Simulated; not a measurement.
# Li2K2Se2, PBE: a self-consistent calculation at fixed positions

Program: an electronic-structure code (development build), plane waves with its own PAW datasets. The cell is strained, with displaced atoms. It was generated, and needn't be a real material.

## Input

Lengths are in Å, energies in eV and positions fractional. Keys for the starting density, mixing and convergence are left out.

```yaml
crystal:
  lattice:
    - [4.511826, -0.088337, 0.018619]
    - [-0.088337, 4.458719, 0.018302]
    - [0.029848, 0.029339, 7.155851]
  atoms:
    - { symbol: Li, position: [0.827103, 0.250798, 0.991841] }
    - { symbol: Li, position: [0.206849, 0.805263, 0.982405] }
    - { symbol: K, position: [0.193635, 0.26539, 0.617007] }
    - { symbol: K, position: [0.716087, 0.695012, 0.342166] }
    - { symbol: Se, position: [0.247707, 0.189462, 0.225595] }
    - { symbol: Se, position: [0.797799, 0.640218, 0.792468] }
kpoints:
  mp_grid: { grid: [4, 4, 3], shift: [0.5, 0.5, 0.0] }
magnetization:
  spin_polarized: false
scf:
  occupations: { method: gaussian, width: 0.1895 }
  lower_state_search: "off"
hamiltonian:
  pseudopotentials: { kind: paw }
  xc: pbe
basis:
  ecutwfc: 420
```

## Result

- Free energy: -14429.2189 eV per cell, -2404.8698 eV per atom (its zero depends on the PAW datasets)
- Energy extrapolated to zero smearing: -14429.2189 eV per cell
- Valence electrons: 56
- k-points at the start of the run: 24
- Spin: not polarised

Electrons near each atom are the smooth valence density's integral over a sphere (radii in Å: Li 1.40, K 1.40, Se 1.40). The spheres may overlap, only waves up to 11 Å⁻¹ are summed, and the values aren't ionic charges.

| Atom | Electrons |
|---|---|
| Li 1 | 2.88 |
| Li 2 | 2.77 |
| K 3 | 7.94 |
| K 4 | 7.87 |
| Se 5 | 15.10 |
| Se 6 | 15.13 |

Long-wave Fourier components of the smooth valence density, as the integral over the cell of the density times exp(-iG·r), in electrons:

| h k l | d, Å | Re | Im |
|---|---|---|---|
| 0 0 1 | 7.155 | 1.39 | -1.26 |
| 1 0 0 | 4.509 | 6.78 | -0.53 |
| 0 1 0 | 4.456 | -5.71 | -2.60 |
| 1 0 1 | 3.830 | -13.5 | 8.12 |
| 1 0 -1 | 3.800 | 16.8 | -3.93 |
| 0 1 1 | 3.797 | -11.4 | -9.00 |
| 0 1 -1 | 3.768 | 13.0 | 12.9 |
| 0 0 2 | 3.578 | -20.0 | 2.73 |
| 1 -1 0 | 3.234 | 24.0 | -12.4 |
| 1 1 0 | 3.109 | -26.7 | -13.7 |
| 1 -1 -1 | 2.947 | -9.04 | 1.23 |
| 1 -1 1 | 2.947 | -3.07 | -10.1 |
| 1 1 1 | 2.864 | 3.59 | 0.42 |
| 1 1 -1 | 2.839 | 6.44 | -1.10 |

This state isn't known to be the ground state.
